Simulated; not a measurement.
# IBrN2H8, a composed functional: a self-consistent calculation at fixed positions

Program: an electronic-structure code (development build), plane waves with its own PAW datasets. The cell is a crystal's, with a point defect. It was generated, and needn't be a real material.

## Input

Lengths are in Å, energies in eV and positions fractional. Keys for the starting density, mixing and convergence are left out.

```yaml
crystal:
  lattice:
    - [5.253442, -0.007158, 0.006171]
    - [-0.007158, 5.261737, 0.004248]
    - [0.00432, 0.002974, 3.671643]
  atoms:
    - { symbol: I, position: [0.999548, 0.504598, 0.528386] }
    - { symbol: Br, position: [0.501498, 0.000224, 0.475717] }
    - { symbol: "N", position: [0.000596, 0.99611, 0.997401] }
    - { symbol: "N", position: [0.499905, 0.503779, 0.004119] }
    - { symbol: H, position: [0.994204, 0.151047, 0.154092] }
    - { symbol: H, position: [0.354005, 0.496039, 0.149381] }
    - { symbol: H, position: [0.997897, 0.848269, 0.149318] }
    - { symbol: H, position: [0.648212, 0.50218, 0.146411] }
    - { symbol: H, position: [0.500923, 0.352271, 0.854299] }
    - { symbol: H, position: [0.852133, 0.000841, 0.85109] }
    - { symbol: H, position: [0.500367, 0.651157, 0.854941] }
    - { symbol: H, position: [0.147962, 0.99481, 0.854043] }
kpoints:
  mp_grid: { grid: [4, 4, 5], shift: [0.0, 0.0, 0.5] }
magnetization:
  spin_polarized: false
scf:
  occupations: { method: cold, width: 0.0257 }
  lower_state_search: "off"
hamiltonian:
  pseudopotentials: { kind: paw }
  xc: { exchange: { b88: 0.33, rpbe: 0.67 }, correlation: lyp }
basis:
  ecutwfc: 420
```

## Result

- Free energy: -11213.2530 eV per cell, -934.4377 eV per atom (its zero depends on the PAW datasets)
- Energy extrapolated to zero smearing: -11213.2530 eV per cell
- Valence electrons: 42
- k-points at the start of the run: 42
- Spin: not polarised

Electrons near each atom are the smooth valence density's integral over a sphere (radii in Å: I 1.40, Br 1.40, N 1.02, H 0.66). The spheres may overlap, only waves up to 11 Å⁻¹ are summed, and the values aren't ionic charges.

| Atom | Electrons |
|---|---|
| I 1 | 15.36 |
| Br 2 | 6.23 |
| N 3 | 5.96 |
| N 4 | 6.01 |
| H 5 | 1.01 |
| H 6 | 1.15 |
| H 7 | 1.10 |
| H 8 | 1.13 |
| H 9 | 1.06 |
| H 10 | 1.11 |
| H 11 | 1.10 |
| H 12 | 1.13 |

Long-wave Fourier components of the smooth valence density, as its integral over the cell times exp(-iG·r), in electrons:

| h k l | d, Å | Re | Im |
|---|---|---|---|
| 0 1 0 | 5.262 | -8.82 | 0.64 |
| 1 0 0 | 5.253 | 8.80 | 0.12 |
| 1 -1 0 | 3.723 | -5.14 | -0.36 |
| 1 1 0 | 3.713 | -5.10 | 0.37 |
| 0 0 1 | 3.672 | -4.80 | 1.41 |
| 0 1 1 | 3.013 | 7.04 | -1.46 |
| 1 0 1 | 3.013 | -7.17 | 1.63 |
| 0 1 -1 | 3.009 | 7.18 | 1.27 |
| 1 0 -1 | 3.006 | -7.18 | -1.72 |
| 0 2 0 | 2.631 | 18.9 | -0.47 |
| 2 0 0 | 2.627 | 18.9 | 0.04 |
| 1 -1 1 | 2.615 | 18.7 | -1.09 |
| 1 1 1 | 2.614 | 18.6 | -1.53 |
| 1 -1 -1 | 2.613 | 18.5 | 1.54 |

This state isn't known to be the ground state.
